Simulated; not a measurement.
# S2Pr, B3LYP: a self-consistent calculation at fixed positions

Program: an electronic-structure code (development build), plane waves with its own PAW datasets. The cell is a known structure type with other elements put in, at an estimated volume. It was generated, and needn't be a real material.

## Input

Lengths are in Å, energies in eV and positions fractional. Keys for the starting density, mixing and convergence are left out.

```yaml
crystal:
  lattice:
    - [3.632066, 0.0, 0.0]
    - [-1.816033, 1.048489, 6.471546]
    - [1.816033, -3.145467, 0.0]
  atoms:
    - { symbol: S, position: [0.25, 0.75, 0.25], spin: 0.0 }
    - { symbol: S, position: [0.75, 0.25, 0.75], spin: 0.0 }
    - { symbol: Pr, position: [0.0, 0.0, 0.0], spin: 2.0 }
kpoints:
  mp_grid: { grid: [4, 2, 4], shift: [0, 0, 0] }
magnetization:
  spin_polarized: true
scf:
  occupations: { method: gaussian, width: 0.043 }
hamiltonian:
  pseudopotentials: { kind: paw }
  xc: b3lyp
basis:
  ecutwfc: 420
```

## Result

The hybrid ran on the mesh above. Its free energy and density were then corrected to a 6×3×6 mesh, by adding the change that a BLYP run showed between the two meshes.

- Free energy: -8766.2329 eV per cell, -2922.0776 eV per atom (its zero depends on the PAW datasets)
- Valence electrons: 25
- k-points at the start of the run: 14
- Spin: collinear
- Total spin moment of the cell: about 1.0 μB

Electrons near each atom are the smooth valence density's integral over a sphere (radii in Å: S 1.32, Pr 1.40). The spheres may overlap, only waves up to 11 Å⁻¹ are summed, and the values aren't ionic charges. The spin moments are the program's own, from other spheres that don't overlap.

| Atom | Electrons | Spin moment, μB |
|---|---|---|
| S 1 | 5.42 | -0.13 |
| S 2 | 5.42 | -0.13 |
| Pr 3 | 10.55 | 1.28 |

Long-wave Fourier components of the smooth valence density, as its integral over the cell times exp(-iG·r), in electrons:

| h k l | d, Å | Re | Im |
|---|---|---|---|
| 0 1 0 | 6.471 | 10.4 | 0.00 |
| 0 2 0 | 3.236 | 0.11 | 0.00 |
| 0 0 1 | 3.105 | 5.70 | 0.00 |
| 1 0 0 | 3.105 | 5.70 | 0.00 |
| 1 -1 1 | 3.105 | 5.70 | 0.00 |
| 0 1 -1 | 2.992 | 0.15 | 0.00 |
| 1 0 1 | 2.992 | 0.15 | 0.00 |
| 1 -1 0 | 2.992 | 0.15 | 0.00 |
| 0 1 1 | 2.640 | 8.68 | 0.00 |
| 1 1 0 | 2.640 | 8.68 | 0.00 |
| 1 -2 1 | 2.640 | 8.69 | 0.00 |
| 0 2 -1 | 2.444 | 3.63 | 0.00 |
| 1 1 1 | 2.444 | 3.63 | 0.00 |
| 1 -2 0 | 2.444 | 3.63 | 0.00 |

This state isn't known to be the ground state. A hybrid can settle in a wrong state on a partly filled d or f shell, so these values are doubtful.
